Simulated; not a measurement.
# CuF6O2, PBE: a self-consistent calculation at fixed positions

Program: an electronic-structure code (development build), plane waves with its own PAW datasets. The cell is a known structure type with other elements put in, at an estimated volume. It was generated, and needn't be a real material.

## Input

Lengths are in Å, energies in eV and positions fractional. Keys for the starting density, mixing and convergence are left out.

```yaml
crystal:
  lattice:
    - [4.95915772, 0.0, 0.0]
    - [1.0586801, 4.89908395, 0.0]
    - [0.03012783, 1.00034248, 4.91772172]
  atoms:
    - { symbol: Cu, position: [0.0, 0.0, 0.0] }
    - { symbol: F, position: [0.08929, 0.23128, 0.68493] }
    - { symbol: F, position: [0.91071, 0.76872, 0.31507] }
    - { symbol: O, position: [0.5379, 0.57518, 0.55197] }
    - { symbol: O, position: [0.4621, 0.42482, 0.44803] }
    - { symbol: F, position: [0.22848, 0.6859, 0.90448] }
    - { symbol: F, position: [0.77152, 0.3141, 0.09552] }
    - { symbol: F, position: [0.29551, 0.05159, 0.19543] }
    - { symbol: F, position: [0.70449, 0.94841, 0.80457] }
kpoints:
  mp_grid: { grid: [4, 4, 4], shift: [0.0, 0.5, 0.0] }
magnetization:
  spin_polarized: false
scf:
  occupations: { method: cold, width: 0.0335 }
hamiltonian:
  pseudopotentials: { kind: paw }
  xc: pbe
basis:
  ecutwfc: 420
```

## Result

- Free energy: -12593.4340 eV per cell, -1399.2704 eV per atom (its zero depends on the PAW datasets)
- Energy extrapolated to zero smearing: -12593.4333 eV per cell
- Valence electrons: 73
- k-points at the start of the run: 32
- Spin: not polarised

Electrons near each atom are the smooth valence density's integral over a sphere (radii in Å: Cu 1.40, F 0.96, O 0.95). The spheres may overlap, only waves up to 11 Å⁻¹ are summed, and the values aren't ionic charges.

| Atom | Electrons |
|---|---|
| Cu 1 | 19.68 |
| F 2 | 6.54 |
| F 3 | 6.54 |
| O 4 | 6.02 |
| O 5 | 6.02 |
| F 6 | 6.53 |
| F 7 | 6.53 |
| F 8 | 6.54 |
| F 9 | 6.54 |

Long-wave Fourier components of the smooth valence density, as its integral over the cell times exp(-iG·r), in electrons:

| h k l | d, Å | Re | Im |
|---|---|---|---|
| 0 0 1 | 4.918 | 16.8 | 0.00 |
| 1 0 0 | 4.844 | 15.7 | 0.00 |
| 0 1 0 | 4.801 | 16.2 | 0.00 |
| 1 1 0 | 3.847 | 20.7 | 0.00 |
| 0 1 1 | 3.839 | 22.3 | 0.00 |
| 1 0 -1 | 3.517 | 18.4 | 0.00 |
| 1 0 1 | 3.389 | 20.1 | 0.00 |
| 1 1 1 | 3.242 | 15.4 | 0.00 |
| 0 1 -1 | 3.137 | 21.0 | 0.00 |
| 1 -1 0 | 3.095 | 19.1 | 0.00 |
| 1 1 -1 | 2.855 | 16.1 | 0.00 |
| 1 -1 -1 | 2.820 | 15.1 | 0.00 |
| 0 0 2 | 2.459 | 7.98 | 0.00 |
| 1 -1 1 | 2.456 | -21.1 | 0.00 |

This state isn't known to be the ground state.
